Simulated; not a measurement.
# CuSb2Ca2O2, PBE +U: a self-consistent calculation at fixed positions

Program: an electronic-structure code (development build), plane waves with its own PAW datasets. The cell is a known structure type with other elements put in, then strained and with its atoms displaced. It was generated, and needn't be a real material.

## Input

Lengths are in Å, energies in eV and positions fractional. Keys for the starting density, mixing and convergence are left out.

```yaml
crystal:
  lattice:
    - [-0.011023, 3.851897, -0.006809]
    - [3.812503, -0.011023, 0.005035]
    - [1.890956, 1.933667, -7.402001]
  atoms:
    - { symbol: Cu, position: [0.496086, 0.494506, 0.994982], spin: 1.0 }
    - { symbol: Sb, position: [0.314349, 0.310992, 0.370213] }
    - { symbol: Sb, position: [0.682087, 0.676681, 0.63435] }
    - { symbol: Ca, position: [0.112042, 0.111584, 0.786408] }
    - { symbol: Ca, position: [0.90281, 0.893266, 0.207108] }
    - { symbol: O, position: [0.493944, 0.97494, 0.001918] }
    - { symbol: O, position: [0.017127, 0.490163, 0.999118] }
kpoints:
  mp_grid: { grid: [5, 5, 3], shift: [0.5, 0.0, 0.0] }
magnetization:
  spin_polarized: true
scf:
  occupations: { method: fermi_dirac }
hamiltonian:
  pseudopotentials: { kind: paw }
  xc: pbe
  hubbard:
    sites: [{ species: Cu, l: d, u_eff: 1.5 }]
    projectors: all-electron-ortho-atomic
basis:
  ecutwfc: 420
```

## Result

- Free energy: -24363.4783 eV per cell, -3480.4969 eV per atom (its zero depends on the PAW datasets)
- Energy extrapolated to zero smearing: -24363.4223 eV per cell
- Valence electrons: 81
- k-points at the start of the run: 38
- Spin: collinear, with every site's spin moment under 0.01 μB

Electrons near each atom are the smooth valence density's integral over a sphere (radii in Å: Cu 1.40, Sb 1.40, Ca 1.40, O 0.95). The spheres may overlap, only waves up to 11 Å⁻¹ are summed, and the values aren't ionic charges.

| Atom | Electrons |
|---|---|
| Cu 1 | 19.64 |
| Sb 2 | 13.21 |
| Sb 3 | 13.25 |
| Ca 4 | 8.76 |
| Ca 5 | 8.75 |
| O 6 | 5.69 |
| O 7 | 5.70 |

Eigenvalues of the Hubbard occupation matrices (spin up; spin down):

- Cu 1 3d: 0.82 0.92 0.99 0.99 1.00; 0.82 0.92 0.99 0.99 1.00

Long-wave Fourier components of the smooth valence density, as its integral over the cell times exp(-iG·r), in electrons:

| h k l | d, Å | Re | Im |
|---|---|---|---|
| 0 0 1 | 7.401 | 15.6 | 0.89 |
| 1 0 1 | 3.731 | -13.6 | -1.77 |
| 1 0 0 | 3.724 | -13.6 | -1.70 |
| 0 0 2 | 3.700 | 12.3 | 0.49 |
| 0 1 0 | 3.694 | -14.0 | -0.56 |
| 0 1 1 | 3.690 | -13.2 | -0.80 |
| 1 0 2 | 3.041 | -2.13 | -2.05 |
| 1 0 -1 | 3.031 | -2.11 | 0.11 |
| 0 1 -1 | 3.021 | -2.43 | 1.55 |
| 0 1 2 | 3.013 | -1.87 | -1.09 |
| 1 -1 0 | 2.717 | 32.0 | 0.29 |
| 1 1 1 | 2.702 | 31.8 | 0.80 |
| 1 -1 1 | 2.554 | -2.56 | 1.86 |
| 1 -1 -1 | 2.547 | -2.17 | 0.55 |

This state isn't known to be the ground state.
